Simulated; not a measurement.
# Ti2O4, PBE with spin-orbit coupling: a self-consistent calculation at fixed positions

Program: an electronic-structure code (development build), plane waves with its own PAW datasets. The cell is strained, with displaced atoms. It was generated, and needn't be a real material.

## Input

Lengths are in Å, energies in eV and positions fractional. Keys for the starting density, mixing and convergence are left out.

```yaml
crystal:
  lattice:
    - [-1.89783624, 1.95398649, 4.79744759]
    - [1.80954909, -1.84725411, 4.71993194]
    - [1.90852842, 1.85794628, -4.75502399]
  atoms:
    - { symbol: Ti, position: [0.0010496, 0.00662367, 0.00333618], spin: 1, spin_axis: [0.35018, 0.34089, -0.87245] }
    - { symbol: Ti, position: [0.74536195, 0.23957335, 0.49297048], spin: 1, spin_axis: [0.35018, 0.34089, -0.87245] }
    - { symbol: O, position: [0.17230161, 0.18004464, 0.99184811] }
    - { symbol: O, position: [0.91898371, 0.41945168, 0.483207] }
    - { symbol: O, position: [0.57275497, 0.07015491, 0.50020497] }
    - { symbol: O, position: [0.83772842, 0.82970531, 0.01294265] }
kpoints:
  mp_grid: { grid: [5, 5, 7], shift: [0.0, 0.0, 0.0] }
magnetization:
  noncollinear: true
  spin_orbit: true
scf:
  occupations: { method: fermi_dirac, width: 0.01 }
hamiltonian:
  pseudopotentials: { kind: paw_fr }
  xc: pbe
basis:
  ecutwfc: 420
```

## Result

- Free energy: -7272.7581 eV per cell, -1212.1263 eV per atom (its zero depends on the PAW datasets)
- Energy extrapolated to zero smearing: -7272.7581 eV per cell
- Valence electrons: 48
- k-points at the start of the run: 175
- Spin: spinor wavefunctions, with every site's spin moment under 0.01 μB

Electrons near each atom are the smooth valence density's integral over a sphere (radii in Å: Ti 1.40, O 0.95). The spheres may overlap, only waves up to 11 Å⁻¹ are summed, and the values aren't ionic charges.

| Atom | Electrons |
|---|---|
| Ti 1 | 13.17 |
| Ti 2 | 13.02 |
| O 3 | 5.91 |
| O 4 | 5.90 |
| O 5 | 5.93 |
| O 6 | 5.93 |

Long-wave Fourier components of the smooth valence density, as its integral over the cell times exp(-iG·r), in electrons:

| h k l | d, Å | Re | Im |
|---|---|---|---|
| 1 1 -1 | 4.757 | 0.20 | -0.36 |
| 1 0 0 | 3.566 | 12.7 | 12.5 |
| 0 1 -1 | 3.511 | 11.8 | 11.8 |
| 1 0 -1 | 3.485 | 12.0 | -12.0 |
| 0 1 0 | 3.441 | 13.0 | -12.8 |
| 0 0 1 | 2.669 | 0.01 | -0.97 |
| 1 -1 0 | 2.653 | -0.01 | 0.51 |
| 2 1 -1 | 2.465 | -1.44 | 2.05 |
| 2 1 -2 | 2.436 | -1.98 | -1.15 |
| 1 2 -2 | 2.411 | -0.96 | 1.69 |
| 1 2 -1 | 2.391 | -2.01 | -1.46 |
| 2 2 -2 | 2.379 | 7.74 | 0.44 |
| 2 0 -1 | 2.346 | 2.91 | 0.33 |
| 1 1 0 | 2.330 | 3.22 | 0.27 |

This state isn't known to be the ground state.
